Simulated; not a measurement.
# NiCl2, HSE06: a self-consistent calculation at fixed positions

Program: an electronic-structure code (development build), plane waves with its own PAW datasets. The cell matches entry 2310380 of the Crystallography Open Database, at 1.017 times its volume per atom.

## Input

Lengths are in Å, energies in eV and positions fractional. Keys for the starting density, mixing and convergence are left out.

```yaml
crystal:
  lattice:
    - [3.502575, 0.0, 0.0]
    - [-1.751287, 3.033322, 0.0]
    - [0.0, -2.022212, 5.832597]
  atoms:
    - { symbol: Ni, position: [0.0, 0.0, 0.0], spin: 2.0 }
    - { symbol: Cl, position: [0.2551, 0.5102, 0.7653] }
    - { symbol: Cl, position: [0.7449, 0.4898, 0.2347] }
kpoints:
  mp_grid: { grid: [4, 4, 2], shift: [0, 0, 0] }
magnetization:
  spin_polarized: true
scf:
  occupations: { method: fermi_dirac, width: 0.0121 }
hamiltonian:
  pseudopotentials: { kind: paw }
  xc: hse06
basis:
  ecutwfc: 420
```

## Result

The hybrid ran on the mesh above. Its free energy and density were then corrected to a 6×6×3 mesh, by adding the change that a PBE run showed between the two meshes.

- Free energy: -8001.5351 eV per cell, -2667.1784 eV per atom (its zero depends on the PAW datasets)
- Valence electrons: 32
- k-points at the start of the run: 14
- Spin: collinear
- Total spin moment of the cell: about 2.0 μB

Electrons near each atom are the smooth valence density's integral over a sphere (radii in Å: Ni 1.38, Cl 1.28). The spheres may overlap, only waves up to 11 Å⁻¹ are summed, and the values aren't ionic charges. The spin moments are the program's own, from other spheres that don't overlap.

| Atom | Electrons | Spin moment, μB |
|---|---|---|
| Ni 1 | 17.15 | 1.70 |
| Cl 2 | 6.27 | 0.14 |
| Cl 3 | 6.27 | 0.14 |

Long-wave Fourier components of the smooth valence density, as its integral over the cell times exp(-iG·r), in electrons:

| h k l | d, Å | Re | Im |
|---|---|---|---|
| 0 0 1 | 5.833 | 17.4 | 0.00 |
| 0 1 -1 | 2.989 | 13.2 | 0.00 |
| 1 -1 0 | 2.989 | 13.2 | 0.00 |
| 1 0 0 | 2.989 | 13.2 | 0.00 |
| 0 0 2 | 2.916 | 6.72 | 0.00 |
| 0 1 0 | 2.866 | 6.60 | 0.00 |
| 1 -1 1 | 2.866 | 6.60 | 0.00 |
| 1 0 -1 | 2.866 | 6.60 | 0.00 |
| 0 1 -2 | 2.493 | 17.2 | 0.00 |
| 1 0 1 | 2.493 | 17.2 | 0.00 |
| 1 -1 -1 | 2.493 | 17.2 | 0.00 |
| 0 1 1 | 2.292 | 10.8 | 0.00 |
| 1 -1 2 | 2.292 | 10.8 | 0.00 |
| 1 0 -2 | 2.292 | 10.8 | 0.00 |

This state isn't known to be the ground state.
